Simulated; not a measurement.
# O7Zn2V2, r2SCAN: a self-consistent calculation at fixed positions

Program: an electronic-structure code (development build), plane waves with its own PAW datasets. The cell is strained, with displaced atoms. It was generated, and needn't be a real material.

## Input

Lengths are in Å, energies in eV and positions fractional. Keys for the starting density, mixing and convergence are left out.

```yaml
crystal:
  lattice:
    - [3.60232689, 4.10193451, -0.02207902]
    - [3.28734491, -3.84319798, -0.02979221]
    - [1.60389221, 0.05452251, -4.67226848]
  atoms:
    - { symbol: O, position: [0.42845752, 0.40518099, 0.79570488] }
    - { symbol: O, position: [0.56998823, 0.57426588, 0.20501592] }
    - { symbol: O, position: [0.34824555, 0.06390901, 0.28992787] }
    - { symbol: O, position: [0.94792679, 0.64374881, 0.71381541] }
    - { symbol: O, position: [0.63845859, 0.9466142, 0.70768976] }
    - { symbol: O, position: [0.07288303, 0.37134958, 0.28878333] }
    - { symbol: Zn, position: [0.32324233, 0.7001192, 0.50238212] }
    - { symbol: Zn, position: [0.68381116, 0.31548088, 0.49854579] }
    - { symbol: V, position: [0.21926536, 0.20441201, 0.09162106], spin: 2.0 }
    - { symbol: V, position: [0.78904201, 0.78332155, 0.91358023], spin: 2.0 }
    - { symbol: O, position: [0.00257445, 0.9863537, 0.98749135] }
kpoints:
  mp_grid: { grid: [4, 4, 4], shift: [0.0, 0.0, 0.0] }
magnetization:
  spin_polarized: true
scf:
  occupations: { method: fermi_dirac, width: 0.0582 }
hamiltonian:
  pseudopotentials: { kind: paw }
  xc: r2scan
basis:
  ecutwfc: 500
```

## Result

- Free energy: -16467.8964 eV per cell, -1497.0815 eV per atom (its zero depends on the PAW datasets)
- Energy extrapolated to zero smearing: -16467.8964 eV per cell
- Valence electrons: 92
- k-points at the start of the run: 36
- Spin: collinear, with every site's spin moment under 0.01 μB

Electrons near each atom are the smooth valence density's integral over a sphere (radii in Å: O 0.95, Zn 1.40, V 1.40). The spheres may overlap, only waves up to 11 Å⁻¹ are summed, and the values aren't ionic charges.

| Atom | Electrons |
|---|---|
| O 1 | 5.87 |
| O 2 | 5.85 |
| O 3 | 6.14 |
| O 4 | 5.99 |
| O 5 | 5.88 |
| O 6 | 5.89 |
| Zn 7 | 11.53 |
| Zn 8 | 11.66 |
| V 9 | 16.67 |
| V 10 | 16.61 |
| O 11 | 6.00 |

Long-wave Fourier components of the smooth valence density, as the integral over the cell of the density times exp(-iG·r), in electrons:

| h k l | d, Å | Re | Im |
|---|---|---|---|
| 1 0 0 | 5.212 | -5.12 | -0.98 |
| 0 1 0 | 4.848 | -3.02 | 0.39 |
| 0 0 1 | 4.660 | 0.66 | 0.24 |
| 1 0 1 | 4.046 | -3.75 | 0.46 |
| 1 -1 0 | 3.964 | 15.2 | -2.82 |
| 0 1 1 | 3.877 | -3.79 | 1.10 |
| 1 1 0 | 3.243 | -4.57 | 0.18 |
| 1 1 1 | 3.206 | -40.3 | 1.85 |
| 1 0 -1 | 3.091 | 27.1 | -0.52 |
| 1 -1 -1 | 3.023 | 33.5 | -0.57 |
| 1 -1 1 | 3.015 | 34.2 | -2.03 |
| 0 1 -1 | 3.006 | 24.8 | -0.44 |
| 2 0 0 | 2.606 | -10.3 | 0.12 |
| 2 0 1 | 2.584 | -4.04 | 2.41 |

This state isn't known to be the ground state.
